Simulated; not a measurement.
# Rh2As2, LDA: a self-consistent calculation at fixed positions

Program: an electronic-structure code (development build), plane waves with its own PAW datasets. The cell is a known structure type with other elements put in, at an estimated volume. It was generated, and needn't be a real material.

## Input

Lengths are in Å, energies in eV and positions fractional. Keys for the starting density, mixing and convergence are left out.

```yaml
crystal:
  lattice:
    - [1.87904844, 3.25460602, 0.0]
    - [-1.87904844, 3.25460602, 0.0]
    - [0.0, 0.0, 5.23427082]
  atoms:
    - { symbol: Rh, position: [0.0, 0.0, 0.0], spin: 1, spin_axis: [1.0, 0.0, 0.0] }
    - { symbol: Rh, position: [0.0, 0.0, 0.5], spin: 1, spin_axis: [1.0, 0.0, 0.0] }
    - { symbol: As, position: [0.3333, 0.3334, 0.25] }
    - { symbol: As, position: [0.6666, 0.6667, 0.75] }
kpoints:
  mp_grid: { grid: [6, 6, 4], shift: [0.0, 0.0, 0.5] }
magnetization:
  noncollinear: true
  spin_orbit: false
  spin_spiral: { q: [-0.055, -0.031, -0.263] }
scf:
  occupations: { method: fermi_dirac }
hamiltonian:
  pseudopotentials: { kind: paw }
  xc: lda
basis:
  ecutwfc: 420
```

## Result

- Free energy: -22106.2339 eV per cell, -5526.5585 eV per atom (its zero depends on the PAW datasets)
- Energy extrapolated to zero smearing: -22106.1958 eV per cell
- Valence electrons: 64
- k-points at the start of the run: 72
- Spin: spinor wavefunctions, with every site's spin moment under 0.01 μB

Electrons near each atom are the smooth valence density's integral over a sphere (radii in Å: Rh 1.40, As 1.40). The spheres may overlap, only waves up to 11 Å⁻¹ are summed, and the values aren't ionic charges.

| Atom | Electrons |
|---|---|
| Rh 1 | 16.56 |
| Rh 2 | 16.56 |
| As 3 | 14.29 |
| As 4 | 14.29 |

Long-wave Fourier components of the smooth valence density, as the integral over the cell of the density times exp(-iG·r), in electrons:

| h k l | d, Å | Re | Im |
|---|---|---|---|
| 0 1 0 | 3.255 | 12.3 | 0.00 |
| 1 0 0 | 3.255 | 12.3 | 0.00 |
| 1 1 0 | 3.255 | 12.3 | 0.00 |
| 0 1 1 | 2.764 | -16.4 | 0.01 |
| 0 1 -1 | 2.764 | 16.4 | -0.01 |
| 1 0 1 | 2.764 | -16.4 | -0.01 |
| 1 0 -1 | 2.764 | 16.4 | 0.01 |
| 1 1 1 | 2.764 | 16.4 | 0.00 |
| 1 1 -1 | 2.764 | -16.4 | 0.00 |
| 0 0 2 | 2.617 | 0.71 | 0.00 |
| 0 1 2 | 2.039 | 21.0 | 0.00 |
| 0 1 -2 | 2.039 | 21.0 | 0.00 |
| 1 0 2 | 2.039 | 21.0 | 0.00 |
| 1 0 -2 | 2.039 | 21.0 | 0.00 |

This state isn't known to be the ground state.
